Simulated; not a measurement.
# P4K4Pd2, a composed functional: a self-consistent calculation at fixed positions

Program: an electronic-structure code (development build), plane waves with its own PAW datasets. The cell is strained, with displaced atoms. It was generated, and needn't be a real material.

## Input

Lengths are in Å, energies in eV and positions fractional. Keys for the starting density, mixing and convergence are left out.

```yaml
crystal:
  lattice:
    - [6.397021, -0.027338, 0.038123]
    - [3.228403, -7.028229, 0.024053]
    - [-0.035394, 0.004238, -5.965723]
  atoms:
    - { symbol: P, position: [0.27941, 0.773414, 0.74099] }
    - { symbol: P, position: [0.703101, 0.240767, 0.235549] }
    - { symbol: P, position: [0.068082, 0.22261, 0.268557] }
    - { symbol: P, position: [0.974324, 0.737018, 0.760733] }
    - { symbol: K, position: [0.419412, 0.130176, 0.767121] }
    - { symbol: K, position: [0.554947, 0.847004, 0.2275] }
    - { symbol: Pd, position: [0.995676, 0.020812, 0.007177] }
    - { symbol: Pd, position: [0.012316, 0.998778, 0.504148] }
    - { symbol: K, position: [0.710195, 0.5775, 0.741047] }
    - { symbol: K, position: [0.239841, 0.467133, 0.266962] }
kpoints:
  mp_grid: { grid: [2, 2, 2], shift: [0, 0, 0] }
magnetization:
  spin_polarized: false
scf:
  occupations: { method: fermi_dirac, width: 0.0498 }
hamiltonian:
  pseudopotentials: { kind: paw }
  xc:
    exchange: hjs_pbesol
    correlation: pbesol
    exx: { coeff: 0.249, omega: 0.274 }
basis:
  ecutwfc: 420
```

## Result

The hybrid ran on the mesh above. Its free energy and density were then corrected to a 3×3×3 mesh, by adding the change that a PBEsol run showed between the two meshes.

- Free energy: -22929.6793 eV per cell, -2292.9679 eV per atom (its zero depends on the PAW datasets)
- Valence electrons: 92
- k-points at the start of the run: 8
- Spin: not polarised

Electrons near each atom are the smooth valence density's integral over a sphere (radii in Å: P 1.39, K 1.40, Pd 1.40). The spheres may overlap, only waves up to 11 Å⁻¹ are summed, and the values aren't ionic charges.

| Atom | Electrons |
|---|---|
| P 1 | 4.86 |
| P 2 | 4.54 |
| P 3 | 4.69 |
| P 4 | 4.68 |
| K 5 | 7.83 |
| K 6 | 7.83 |
| Pd 7 | 17.41 |
| Pd 8 | 17.42 |
| K 9 | 8.07 |
| K 10 | 7.99 |

Long-wave Fourier components of the smooth valence density, as its integral over the cell times exp(-iG·r), in electrons:

| h k l | d, Å | Re | Im |
|---|---|---|---|
| 0 1 0 | 7.014 | 29.5 | 0.72 |
| 0 0 1 | 5.965 | 0.57 | -0.19 |
| 1 1 0 | 5.839 | 20.5 | -4.73 |
| 1 0 0 | 5.801 | 22.7 | -3.20 |
| 0 1 -1 | 4.547 | 9.13 | -2.26 |
| 0 1 1 | 4.541 | -5.46 | -1.15 |
| 1 1 -1 | 4.197 | -4.07 | 0.50 |
| 1 0 -1 | 4.180 | 1.75 | 3.69 |
| 1 1 1 | 4.149 | 2.03 | -1.33 |
| 1 0 1 | 4.138 | -4.84 | 1.12 |
| 1 2 0 | 3.791 | 28.0 | -6.16 |
| 1 -1 0 | 3.760 | 25.1 | 1.41 |
| 0 2 0 | 3.507 | 22.5 | -6.71 |
| 1 2 -1 | 3.211 | 20.7 | -1.19 |

This state isn't known to be the ground state.
